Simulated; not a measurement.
# RuFe, a composed functional: a self-consistent calculation at fixed positions

Program: an electronic-structure code (development build), plane waves with its own PAW datasets. The cell is a known structure type with other elements put in, then strained and with its atoms displaced. It was generated, and needn't be a real material.

## Input

Lengths are in Å, energies in eV and positions fractional. Keys for the starting density, mixing and convergence are left out.

```yaml
crystal:
  lattice:
    - [3.00923, -0.064195, -0.055529]
    - [-0.064195, 3.019538, -0.024889]
    - [-0.055529, -0.024889, 2.965269]
  atoms:
    - { symbol: Ru, position: [0.018012, 0.02495, 0.043294] }
    - { symbol: Fe, position: [0.510935, 0.509237, 0.475095] }
kpoints:
  mp_grid: { grid: [6, 6, 6], shift: [0.5, 0.0, 0.0] }
magnetization:
  spin_polarized: false
scf:
  occupations: { method: fermi_dirac }
  lower_state_search: "off"
hamiltonian:
  pseudopotentials: { kind: paw }
  xc:
    exchange: { pbe: { weight: 1.0, kappa: 0.841, mu: 0.1395 } }
    correlation: pbe
basis:
  ecutwfc: 420
```

## Result

- Free energy: -10270.2301 eV per cell, -5135.1150 eV per atom (its zero depends on the PAW datasets)
- Energy extrapolated to zero smearing: -10270.1308 eV per cell
- Valence electrons: 32
- k-points at the start of the run: 108
- Spin: not polarised

Electrons near each atom are the smooth valence density's integral over a sphere (radii in Å: Ru 1.40, Fe 1.40). The spheres may overlap, only waves up to 11 Å⁻¹ are summed, and the values aren't ionic charges.

| Atom | Electrons |
|---|---|
| Ru 1 | 15.18 |
| Fe 2 | 15.96 |

Long-wave Fourier components of the smooth valence density, as its integral over the cell times exp(-iG·r), in electrons:

| h k l | d, Å | Re | Im |
|---|---|---|---|
| 0 1 0 | 3.017 | -1.91 | -0.85 |
| 1 0 0 | 3.006 | -1.85 | -0.31 |
| 0 0 1 | 2.963 | -2.07 | -4.37 |
| 1 -1 0 | 2.177 | 15.5 | 0.19 |
| 1 0 -1 | 2.151 | 15.0 | -0.98 |
| 0 1 -1 | 2.133 | 14.9 | -1.16 |
| 0 1 1 | 2.096 | 14.3 | -1.70 |
| 1 1 0 | 2.085 | 14.5 | -2.72 |
| 1 0 1 | 2.071 | 14.2 | -1.51 |
| 1 -1 -1 | 1.766 | -2.87 | 2.64 |
| 1 -1 1 | 1.742 | -2.80 | -2.05 |
| 1 1 -1 | 1.737 | -2.48 | 2.00 |
| 1 1 1 | 1.675 | -3.35 | -2.29 |
| 0 2 0 | 1.509 | 8.91 | -1.66 |

This state isn't known to be the ground state.
